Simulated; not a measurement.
# Ho4Yb2, r2SCAN: a self-consistent calculation at fixed positions

Program: an electronic-structure code (development build), plane waves with its own PAW datasets. The cell is a known structure type with other elements put in, at an estimated volume. It was generated, and needn't be a real material.

## Input

Lengths are in Å, energies in eV and positions fractional. Keys for the starting density, mixing and convergence are left out.

```yaml
crystal:
  lattice:
    - [4.20940162, 0.0, 0.0]
    - [0.0, 4.20940162, 0.0]
    - [0.0, 0.0, 8.83397373]
  atoms:
    - { symbol: Ho, position: [0.0, 0.0, 0.0], spin: 4.0 }
    - { symbol: Ho, position: [0.5, 0.5, 0.0], spin: 4.0 }
    - { symbol: Ho, position: [0.5, 0.0, 0.64], spin: 4.0 }
    - { symbol: Ho, position: [0.0, 0.5, 0.36], spin: 4.0 }
    - { symbol: Yb, position: [0.5, 0.0, 0.28], spin: 1.0 }
    - { symbol: Yb, position: [0.0, 0.5, 0.72], spin: 1.0 }
kpoints:
  mp_grid: { grid: [4, 4, 2], shift: [0.5, 0.5, 0.0] }
magnetization:
  spin_polarized: true
scf:
  occupations: { method: fermi_dirac }
hamiltonian:
  pseudopotentials: { kind: paw }
  xc: r2scan
basis:
  ecutwfc: 500
```

## Result

- Free energy: -72936.9765 eV per cell, -12156.1627 eV per atom (its zero depends on the PAW datasets)
- Energy extrapolated to zero smearing: -72936.7973 eV per cell
- Valence electrons: 132
- k-points at the start of the run: 16 (the crystal's symmetry wasn't imposed)
- Spin: collinear
- Total spin moment of the cell: about 16.4 μB

Electrons near each atom are the smooth valence density's integral over a sphere (radii in Å: Ho 1.40, Yb 1.40). The spheres may overlap, only waves up to 11 Å⁻¹ are summed, and the values aren't ionic charges. The spin moments are the program's own, from other spheres that don't overlap.

| Atom | Electrons | Spin moment, μB |
|---|---|---|
| Ho 1 | 19.07 | 4.13 |
| Ho 2 | 19.07 | 4.13 |
| Ho 3 | 18.91 | 3.77 |
| Ho 4 | 18.91 | 3.77 |
| Yb 5 | 22.29 | 0.02 |
| Yb 6 | 22.29 | 0.02 |

Long-wave Fourier components of the smooth valence density, as its integral over the cell times exp(-iG·r), in electrons:

| h k l | d, Å | Re | Im |
|---|---|---|---|
| 0 0 1 | 8.834 | 5.83 | 0.00 |
| 0 0 2 | 4.417 | -9.58 | 0.00 |
| 0 1 1 | 3.800 | 0.00 | -12.5 |
| 0 1 -1 | 3.800 | 0.00 | 12.5 |
| 1 0 1 | 3.800 | 0.00 | 12.5 |
| 1 0 -1 | 3.800 | 0.00 | -12.5 |
| 0 1 2 | 3.047 | -0.01 | -14.5 |
| 0 1 -2 | 3.047 | 0.01 | 14.5 |
| 1 0 2 | 3.047 | 0.00 | 14.5 |
| 1 0 -2 | 3.047 | 0.00 | -14.5 |
| 1 1 0 | 2.977 | -32.6 | 0.01 |
| 1 -1 0 | 2.977 | -32.6 | 0.01 |
| 0 0 3 | 2.945 | 66.8 | 0.00 |
| 1 1 1 | 2.821 | 47.7 | 0.01 |

A later search on this cell and these settings reached a state 4.0 meV per atom lower, so the state above isn't the ground state. An open f shell has many self-consistent states, and a run often ends in a higher one.
